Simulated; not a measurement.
# Ni4Yb2, r2SCAN: a self-consistent calculation at fixed positions

Program: an electronic-structure code (development build), plane waves with its own PAW datasets. The cell is a known structure type with other elements put in, then strained and with its atoms displaced. It was generated, and needn't be a real material.

## Input

Lengths are in Å, energies in eV and positions fractional. Keys for the starting density, mixing and convergence are left out.

```yaml
crystal:
  lattice:
    - [-0.013724, 3.67157, 3.670666]
    - [3.650629, -0.002251, 3.659193]
    - [3.655962, 3.66543, -0.007584]
  atoms:
    - { symbol: Ni, position: [0.628271, 0.632743, 0.643373] }
    - { symbol: Ni, position: [0.13414, 0.627377, 0.667705] }
    - { symbol: Ni, position: [0.637226, 0.614218, 0.141369] }
    - { symbol: Ni, position: [0.634071, 0.086256, 0.65137] }
    - { symbol: Yb, position: [0.977682, 0.006763, 0.050309] }
    - { symbol: Yb, position: [0.263578, 0.281687, 0.255926] }
kpoints:
  mp_grid: { grid: [4, 4, 4], shift: [0.5, 0.5, 0.5] }
magnetization:
  spin_polarized: false
scf:
  occupations: { method: methfessel_paxton, width: 0.1055 }
  lower_state_search: standard
hamiltonian:
  pseudopotentials: { kind: paw }
  xc: r2scan
basis:
  ecutwfc: 500
```

## Result

- Free energy: -50993.9948 eV per cell, -8498.9991 eV per atom (its zero depends on the PAW datasets)
- Energy extrapolated to zero smearing: -50994.0119 eV per cell
- Valence electrons: 120
- k-points at the start of the run: 32
- Spin: not polarised

Electrons near each atom are the smooth valence density's integral over a sphere (radii in Å: Ni 1.38, Yb 1.40). The spheres may overlap, only waves up to 11 Å⁻¹ are summed, and the values aren't ionic charges.

| Atom | Electrons |
|---|---|
| Ni 1 | 17.62 |
| Ni 2 | 17.59 |
| Ni 3 | 17.63 |
| Ni 4 | 17.61 |
| Yb 5 | 22.16 |
| Yb 6 | 22.15 |

Long-wave Fourier components of the smooth valence density, as its integral over the cell times exp(-iG·r), in electrons:

| h k l | d, Å | Re | Im |
|---|---|---|---|
| 1 0 0 | 4.245 | -3.36 | 6.44 |
| 0 0 1 | 4.236 | 1.13 | 0.91 |
| 0 1 0 | 4.228 | -4.17 | 5.06 |
| 1 1 1 | 4.224 | 0.91 | -4.65 |
| 1 0 1 | 3.670 | 2.00 | -1.48 |
| 1 1 0 | 3.669 | -2.19 | 6.66 |
| 0 1 1 | 3.660 | -7.88 | -1.39 |
| 1 0 -1 | 2.598 | 28.5 | 5.45 |
| 2 1 1 | 2.596 | 29.6 | -2.42 |
| 1 -1 0 | 2.594 | 30.0 | 7.22 |
| 0 1 -1 | 2.593 | 29.9 | -1.53 |
| 1 1 2 | 2.588 | 25.2 | -15.5 |
| 1 2 1 | 2.584 | 27.3 | -16.6 |
| 2 1 0 | 2.216 | 37.0 | 27.9 |

This state isn't known to be the ground state.
